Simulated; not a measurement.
# W2Ge, a composed functional: a self-consistent calculation at fixed positions

Program: an electronic-structure code (development build), plane waves with its own PAW datasets. The cell is a known structure type with other elements put in, at an estimated volume. It was generated, and needn't be a real material.

## Input

Lengths are in Å, energies in eV and positions fractional. Keys for the starting density, mixing and convergence are left out.

```yaml
crystal:
  lattice:
    - [0.0, 2.798402, 2.798402]
    - [2.798402, 0.0, 2.798402]
    - [2.798402, 2.798402, 0.0]
  atoms:
    - { symbol: W, position: [0.25, 0.25, 0.25] }
    - { symbol: W, position: [0.75, 0.75, 0.75] }
    - { symbol: Ge, position: [0.0, 0.0, 0.0] }
kpoints:
  mp_grid: { grid: [3, 3, 3], shift: [0, 0, 0] }
magnetization:
  spin_polarized: false
scf:
  occupations: { method: gaussian, width: 0.2539 }
hamiltonian:
  pseudopotentials: { kind: paw }
  xc: { preset: r2scan0, exx: 0.267 }
basis:
  ecutwfc: 500
```

## Result

The hybrid ran on the mesh above. Its free energy and density were then corrected to a 6×6×6 mesh, by adding the change that an r2SCAN run showed between the two meshes.

- Free energy: -25083.1059 eV per cell, -8361.0353 eV per atom (its zero depends on the PAW datasets)
- Valence electrons: 42
- k-points at the start of the run: 4
- Spin: not polarised

Electrons near each atom are the smooth valence density's integral over a sphere (radii in Å: W 1.40, Ge 1.40). The spheres may overlap, only waves up to 11 Å⁻¹ are summed, and the values aren't ionic charges.

| Atom | Electrons |
|---|---|
| W 1 | 12.98 |
| W 2 | 12.98 |
| Ge 3 | 14.52 |

Long-wave Fourier components of the smooth valence density, as its integral over the cell times exp(-iG·r), in electrons:

| h k l | d, Å | Re | Im |
|---|---|---|---|
| 0 0 1 | 3.231 | 10.1 | 0.00 |
| 0 1 0 | 3.231 | 10.1 | 0.00 |
| 1 0 0 | 3.231 | 10.1 | 0.00 |
| 1 1 1 | 3.231 | 10.1 | 0.00 |
| 0 1 1 | 2.798 | -4.18 | 0.00 |
| 1 0 1 | 2.798 | -4.18 | 0.00 |
| 1 1 0 | 2.798 | -4.18 | 0.00 |
| 0 1 -1 | 1.979 | 14.8 | 0.00 |
| 1 0 -1 | 1.979 | 14.8 | 0.00 |
| 1 1 2 | 1.979 | 14.8 | 0.00 |
| 1 2 1 | 1.979 | 14.8 | 0.00 |
| 1 -1 0 | 1.979 | 14.8 | 0.00 |
| 2 1 1 | 1.979 | 14.8 | 0.00 |
| 1 1 -1 | 1.688 | 6.18 | 0.00 |

This state isn't known to be the ground state.
